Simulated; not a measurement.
# K2Zn2, r2SCAN: a self-consistent calculation at fixed positions

Program: an electronic-structure code (development build), plane waves with its own PAW datasets. The cell is a known structure type with other elements put in, at an estimated volume. It was generated, and needn't be a real material.

## Input

Lengths are in Å, energies in eV and positions fractional. Keys for the starting density, mixing and convergence are left out.

```yaml
crystal:
  lattice:
    - [0.0, 3.942828, 3.942828]
    - [3.942828, 0.0, 3.942828]
    - [3.942828, 3.942828, 0.0]
  atoms:
    - { symbol: K, position: [0.0, 0.0, 0.0] }
    - { symbol: K, position: [0.25, 0.25, 0.25] }
    - { symbol: Zn, position: [0.5, 0.5, 0.5] }
    - { symbol: Zn, position: [0.75, 0.75, 0.75] }
kpoints:
  mp_grid: { grid: [4, 4, 4], shift: [0.0, 0.0, 0.0] }
magnetization:
  spin_polarized: false
scf:
  occupations: { method: fermi_dirac, width: 0.0172 }
  lower_state_search: "off"
hamiltonian:
  pseudopotentials: { kind: paw }
  xc: r2scan
basis:
  ecutwfc: 500
```

## Result

- Free energy: -9735.1634 eV per cell, -2433.7909 eV per atom (its zero depends on the PAW datasets)
- Energy extrapolated to zero smearing: -9735.1588 eV per cell
- Valence electrons: 42
- k-points at the start of the run: 8
- Spin: not polarised

Electrons near each atom are the smooth valence density's integral over a sphere (radii in Å: K 1.40, Zn 1.40). The spheres may overlap, only waves up to 11 Å⁻¹ are summed, and the values aren't ionic charges.

| Atom | Electrons |
|---|---|
| K 1 | 7.83 |
| K 2 | 7.83 |
| Zn 3 | 10.91 |
| Zn 4 | 10.91 |

Long-wave Fourier components of the smooth valence density, as its integral over the cell times exp(-iG·r), in electrons:

| h k l | d, Å | Re | Im |
|---|---|---|---|
| 0 0 1 | 4.553 | -3.54 | 3.54 |
| 0 1 0 | 4.553 | -3.54 | 3.54 |
| 1 0 0 | 4.553 | -3.54 | 3.54 |
| 1 1 1 | 4.553 | -3.54 | -3.54 |
| 0 1 -1 | 2.788 | 25.5 | 0.00 |
| 1 0 -1 | 2.788 | 25.5 | 0.00 |
| 1 1 2 | 2.788 | 25.5 | 0.00 |
| 1 2 1 | 2.788 | 25.5 | 0.00 |
| 1 -1 0 | 2.788 | 25.5 | 0.00 |
| 2 1 1 | 2.788 | 25.5 | 0.00 |
| 0 1 2 | 2.378 | -3.34 | -3.34 |
| 0 2 1 | 2.378 | -3.34 | -3.34 |
| 1 0 2 | 2.378 | -3.34 | -3.34 |
| 1 1 -1 | 2.378 | -3.34 | 3.34 |

This state isn't known to be the ground state.
